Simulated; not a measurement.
# Ni6As6Au3, a composed functional: a self-consistent calculation at fixed positions

Program: an electronic-structure code (development build), plane waves with its own PAW datasets. The cell is a slab in vacuum. It was generated, and needn't be a real material.

## Input

Lengths are in Å, energies in eV and positions fractional. Keys for the starting density, mixing and convergence are left out.

```yaml
crystal:
  lattice:
    - [3.60213, 0.0, 0.0]
    - [1.852861, 6.263901, 0.0]
    - [0.0, 0.0, 26.67645933]
  atoms:
    - { symbol: Ni, position: [0.242774, 0.555696, 0.33850418] }
    - { symbol: Ni, position: [0.112763, 0.718858, 0.46718759] }
    - { symbol: Ni, position: [0.985244, 0.885083, 0.59776067] }
    - { symbol: Ni, position: [0.652099, 0.623554, 0.40289646] }
    - { symbol: Ni, position: [0.550586, 0.800752, 0.53107012] }
    - { symbol: Ni, position: [0.384499, 0.989184, 0.66319792] }
    - { symbol: As, position: [0.262348, 0.425862, 0.41496788] }
    - { symbol: As, position: [0.138718, 0.611042, 0.54935442] }
    - { symbol: As, position: [0.059577, 0.756859, 0.68136701] }
    - { symbol: As, position: [0.623383, 0.754721, 0.31863299] }
    - { symbol: As, position: [0.479388, 0.924952, 0.45442355] }
    - { symbol: As, position: [0.370432, 0.08741, 0.58665518] }
    - { symbol: Au, position: [0.916014, 0.088667, 0.37181261] }
    - { symbol: Au, position: [0.815951, 0.261078, 0.49946311] }
    - { symbol: Au, position: [0.676381, 0.428141, 0.63198479] }
kpoints:
  mp_grid: { grid: [5, 3, 1], shift: [0.5, 0.0, 0.0] }
magnetization:
  spin_polarized: false
scf:
  occupations: { method: methfessel_paxton, width: 0.0103 }
  lower_state_search: "off"
hamiltonian:
  pseudopotentials: { kind: paw }
  xc: { exchange: { b88: 0.12, rpbe: 0.88 }, correlation: pbe }
efield:
  axis: 3
  dipole_correction: true
basis:
  ecutwfc: 420
```

## Result

- Free energy: -103741.4806 eV per cell, -6916.0987 eV per atom (its zero depends on the PAW datasets)
- Energy extrapolated to zero smearing: -103741.4804 eV per cell
- Valence electrons: 255
- k-points at the start of the run: 8
- Spin: not polarised

Electrons near each atom are the smooth valence density's integral over a sphere (radii in Å: Ni 1.38, As 1.40, Au 1.40). The spheres may overlap, only waves up to 11 Å⁻¹ are summed, and the values aren't ionic charges.

| Atom | Electrons |
|---|---|
| Ni 1 | 17.96 |
| Ni 2 | 18.29 |
| Ni 3 | 18.37 |
| Ni 4 | 18.25 |
| Ni 5 | 18.40 |
| Ni 6 | 17.85 |
| As 7 | 14.51 |
| As 8 | 14.55 |
| As 9 | 14.02 |
| As 10 | 14.09 |
| As 11 | 14.49 |
| As 12 | 14.51 |
| Au 13 | 17.61 |
| Au 14 | 17.63 |
| Au 15 | 17.61 |

Long-wave Fourier components of the smooth valence density, as its integral over the cell times exp(-iG·r), in electrons:

| h k l | d, Å | Re | Im |
|---|---|---|---|
| 0 0 1 | 26.677 | -194 | 0.68 |
| 0 0 2 | 13.338 | 63.7 | -0.06 |
| 0 0 3 | 8.892 | 35.7 | -1.63 |
| 0 0 4 | 6.669 | -48.4 | 2.81 |
| 0 1 0 | 6.264 | 3.65 | 57.5 |
| 0 1 1 | 6.098 | 0.25 | -12.5 |
| 0 1 -1 | 6.098 | -5.93 | -67.4 |
| 0 1 2 | 5.670 | -1.38 | -26.6 |
| 0 1 -2 | 5.670 | 4.14 | 41.1 |
| 0 0 5 | 5.335 | 5.15 | -2.35 |
| 0 1 3 | 5.121 | -1.86 | 24.2 |
| 0 1 -3 | 5.121 | 0.03 | -12.0 |
| 0 1 4 | 4.566 | 6.18 | 9.61 |
| 0 1 -4 | 4.566 | -2.94 | 5.95 |

This state isn't known to be the ground state.
